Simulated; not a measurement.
# ReCs2Cl6, PBE +U: a self-consistent calculation at fixed positions

Program: an electronic-structure code (development build), plane waves with its own PAW datasets. The cell is a known structure type with other elements put in, at an estimated volume. It was generated, and needn't be a real material.

## Input

Lengths are in Å, energies in eV and positions fractional. Keys for the starting density, mixing and convergence are left out.

```yaml
crystal:
  lattice:
    - [0.0, 5.33231564, 5.33231564]
    - [5.33231564, 0.0, 5.33231564]
    - [5.33231564, 5.33231564, 0.0]
  atoms:
    - { symbol: Re, position: [0.0, 0.0, 0.0], spin: 3.0 }
    - { symbol: Cs, position: [0.25, 0.25, 0.25] }
    - { symbol: Cs, position: [0.75, 0.75, 0.75] }
    - { symbol: Cl, position: [0.780617705, 0.219382295, 0.219382295] }
    - { symbol: Cl, position: [0.219382295, 0.780617705, 0.780617705] }
    - { symbol: Cl, position: [0.219382295, 0.780617705, 0.219382295] }
    - { symbol: Cl, position: [0.780617705, 0.219382295, 0.780617705] }
    - { symbol: Cl, position: [0.219382295, 0.219382295, 0.780617705] }
    - { symbol: Cl, position: [0.780617705, 0.780617705, 0.219382295] }
kpoints:
  mp_grid: { grid: [3, 3, 3], shift: [0.0, 0.0, 0.0] }
magnetization:
  spin_polarized: true
scf:
  occupations: { method: gaussian, width: 0.06 }
hamiltonian:
  pseudopotentials: { kind: paw }
  xc: pbe
  hubbard:
    projectors: all-electron-ortho-atomic
    sites: [{ species: Re, l: d, u_eff: 1.59 }]
basis:
  ecutwfc: 420
```

## Result

- Free energy: -28697.5060 eV per cell, -3188.6118 eV per atom (its zero depends on the PAW datasets)
- Energy extrapolated to zero smearing: -28697.5060 eV per cell
- Valence electrons: 75
- k-points at the start of the run: 4
- Spin: collinear
- Total spin moment of the cell: about 3.0 μB

Electrons near each atom are the smooth valence density's integral over a sphere (radii in Å: Re 1.40, Cs 1.40, Cl 1.28). The spheres may overlap, only waves up to 11 Å⁻¹ are summed, and the values aren't ionic charges. The spin moments are the program's own, from other spheres that don't overlap.

| Atom | Electrons | Spin moment, μB |
|---|---|---|
| Re 1 | 13.67 | 1.77 |
| Cs 2 | 6.67 | 0.01 |
| Cs 3 | 6.67 | 0.01 |
| Cl 4 | 6.28 | 0.05 |
| Cl 5 | 6.28 | 0.05 |
| Cl 6 | 6.28 | 0.05 |
| Cl 7 | 6.28 | 0.05 |
| Cl 8 | 6.28 | 0.05 |
| Cl 9 | 6.28 | 0.05 |

Eigenvalues of the Hubbard occupation matrices (spin up; spin down):

- Re 1 5d: 0.47 0.47 0.98 0.98 0.98; 0.21 0.21 0.21 0.41 0.41

Long-wave Fourier components of the smooth valence density, as its integral over the cell times exp(-iG·r), in electrons:

| h k l | d, Å | Re | Im |
|---|---|---|---|
| 0 0 1 | 6.157 | 19.5 | 0.00 |
| 0 1 0 | 6.157 | 19.5 | 0.00 |
| 1 0 0 | 6.157 | 19.5 | 0.00 |
| 1 1 1 | 6.157 | 19.5 | 0.00 |
| 0 1 1 | 5.332 | 12.0 | 0.00 |
| 1 0 1 | 5.332 | 12.0 | 0.00 |
| 1 1 0 | 5.332 | 12.0 | 0.00 |
| 0 1 -1 | 3.771 | 10.7 | 0.00 |
| 1 0 -1 | 3.771 | 10.7 | 0.00 |
| 1 1 2 | 3.771 | 10.7 | 0.00 |
| 1 2 1 | 3.771 | 10.7 | 0.00 |
| 1 -1 0 | 3.771 | 10.7 | 0.00 |
| 2 1 1 | 3.771 | 10.7 | 0.00 |
| 0 1 2 | 3.216 | 7.35 | 0.00 |

This state isn't known to be the ground state.
